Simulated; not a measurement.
# NiAs, PBE: a self-consistent calculation at fixed positions

Program: an electronic-structure code (development build), plane waves with its own PAW datasets. The system is an isolated atom, molecule or cluster in a periodic box.

## Input

Lengths are in Å, energies in eV and positions fractional. Keys for the starting density, mixing and convergence are left out.

```yaml
crystal:
  lattice:
    - [6.931282, 0.0, 0.0]
    - [0.0, 10.046049, 0.0]
    - [0.0, 0.0, 8.811551]
  atoms:
    - { symbol: Ni, position: [0.108489, 0.49864, 0.691148] }
    - { symbol: As, position: [0.96512, 0.362464, 0.520305] }
kpoints:
  mp_grid: { grid: [1, 1, 1], shift: [0.0, 0.0, 0.0] }
magnetization:
  spin_polarized: false
scf:
  occupations: { method: fermi_dirac }
  lower_state_search: "off"
hamiltonian:
  pseudopotentials: { kind: paw }
  xc: pbe
basis:
  ecutwfc: 420
```

## Result

- Free energy: -10690.7255 eV per cell, -5345.3627 eV per atom (its zero depends on the PAW datasets)
- Energy extrapolated to zero smearing: -10690.5835 eV per cell
- Valence electrons: 33
- k-points at the start of the run: 1
- Spin: not polarised

Electrons near each atom are the smooth valence density's integral over a sphere (radii in Å: Ni 1.38, As 1.40). The spheres may overlap, only waves up to 11 Å⁻¹ are summed, and the values aren't ionic charges.

| Atom | Electrons |
|---|---|
| Ni 1 | 17.13 |
| As 2 | 13.66 |

Long-wave Fourier components of the smooth valence density, as its integral over the cell times exp(-iG·r), in electrons:

| h k l | d, Å | Re | Im |
|---|---|---|---|
| 0 1 0 | 10.046 | -26.7 | -11.2 |
| 0 0 1 | 8.812 | -20.4 | 17.9 |
| 1 0 0 | 6.931 | 26.5 | -7.57 |
| 0 1 1 | 6.624 | 16.5 | -6.51 |
| 0 1 -1 | 6.624 | 13.4 | 27.0 |
| 1 1 0 | 5.705 | -19.1 | -1.48 |
| 1 -1 0 | 5.705 | -23.1 | 18.3 |
| 1 0 1 | 5.448 | -8.10 | 14.5 |
| 1 0 -1 | 5.448 | -26.3 | -12.5 |
| 0 2 0 | 5.023 | 14.1 | 12.9 |
| 1 1 1 | 4.789 | 2.72 | -5.22 |
| 1 1 -1 | 4.789 | 18.0 | 19.7 |
| 1 -1 1 | 4.789 | 4.06 | -23.8 |
| 1 -1 -1 | 4.789 | 24.7 | 1.48 |

This state isn't known to be the ground state.
